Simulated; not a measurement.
# O4Zr2, a composed functional: a self-consistent calculation at fixed positions

Program: an electronic-structure code (development build), plane waves with its own PAW datasets. The cell is a known structure type with other elements put in, at an estimated volume. It was generated, and needn't be a real material.

## Input

Lengths are in Å, energies in eV and positions fractional. Keys for the starting density, mixing and convergence are left out.

```yaml
crystal:
  lattice:
    - [2.339784, 4.048535, 0.0]
    - [2.339784, -4.048535, 0.0]
    - [0.0, 0.0, -4.934817]
  atoms:
    - { symbol: O, position: [0.6667, 0.3333, 0.75] }
    - { symbol: O, position: [0.3333, 0.6667, 0.25] }
    - { symbol: Zr, position: [0.3333, 0.6667, 0.75] }
    - { symbol: Zr, position: [0.6667, 0.3333, 0.25] }
    - { symbol: O, position: [0.0, 0.0, 0.0] }
    - { symbol: O, position: [0.0, 0.0, 0.5] }
kpoints:
  mp_grid: { grid: [5, 5, 4], shift: [0.0, 0.0, 0.5] }
magnetization:
  spin_polarized: false
scf:
  occupations: { method: methfessel_paxton, width: 0.1063 }
  lower_state_search: "off"
hamiltonian:
  pseudopotentials: { kind: paw }
  xc:
    exchange: { pbe: { weight: 1.0, kappa: 1.189, mu: 0.244 } }
    correlation: { pbe: { weight: 1.0, beta: 0.0334 } }
total_charge: -2
basis:
  ecutwfc: 420
```

## Result

- Free energy: -10708.1614 eV per cell, -1784.6936 eV per atom (its zero depends on the PAW datasets)
- Energy extrapolated to zero smearing: -10708.1602 eV per cell
- Valence electrons: 50
- k-points at the start of the run: 18
- Spin: not polarised

Electrons near each atom are the smooth valence density's integral over a sphere (radii in Å: O 0.95, Zr 1.40). The spheres may overlap, only waves up to 11 Å⁻¹ are summed, and the values aren't ionic charges.

| Atom | Electrons |
|---|---|
| O 1 | 5.60 |
| O 2 | 5.60 |
| Zr 3 | 9.79 |
| Zr 4 | 9.79 |
| O 5 | 5.49 |
| O 6 | 5.49 |

Long-wave Fourier components of the smooth valence density, as its integral over the cell times exp(-iG·r), in electrons:

| h k l | d, Å | Re | Im |
|---|---|---|---|
| 0 1 0 | 4.052 | -2.37 | 0.00 |
| 1 0 0 | 4.052 | -2.37 | 0.00 |
| 1 -1 0 | 4.048 | -2.38 | 0.00 |
| 0 1 1 | 3.131 | -2.60 | 0.00 |
| 0 1 -1 | 3.131 | 2.60 | 0.00 |
| 1 0 1 | 3.131 | 2.60 | 0.00 |
| 1 0 -1 | 3.131 | -2.60 | 0.00 |
| 1 -1 1 | 3.130 | -2.60 | 0.00 |
| 1 -1 -1 | 3.130 | 2.60 | 0.00 |
| 0 0 2 | 2.467 | -8.96 | 0.00 |
| 1 1 0 | 2.340 | 23.1 | 0.00 |
| 1 -2 0 | 2.338 | 23.1 | 0.00 |
| 2 -1 0 | 2.338 | 23.1 | 0.00 |
| 0 1 2 | 2.107 | 13.1 | 0.00 |

This state isn't known to be the ground state.
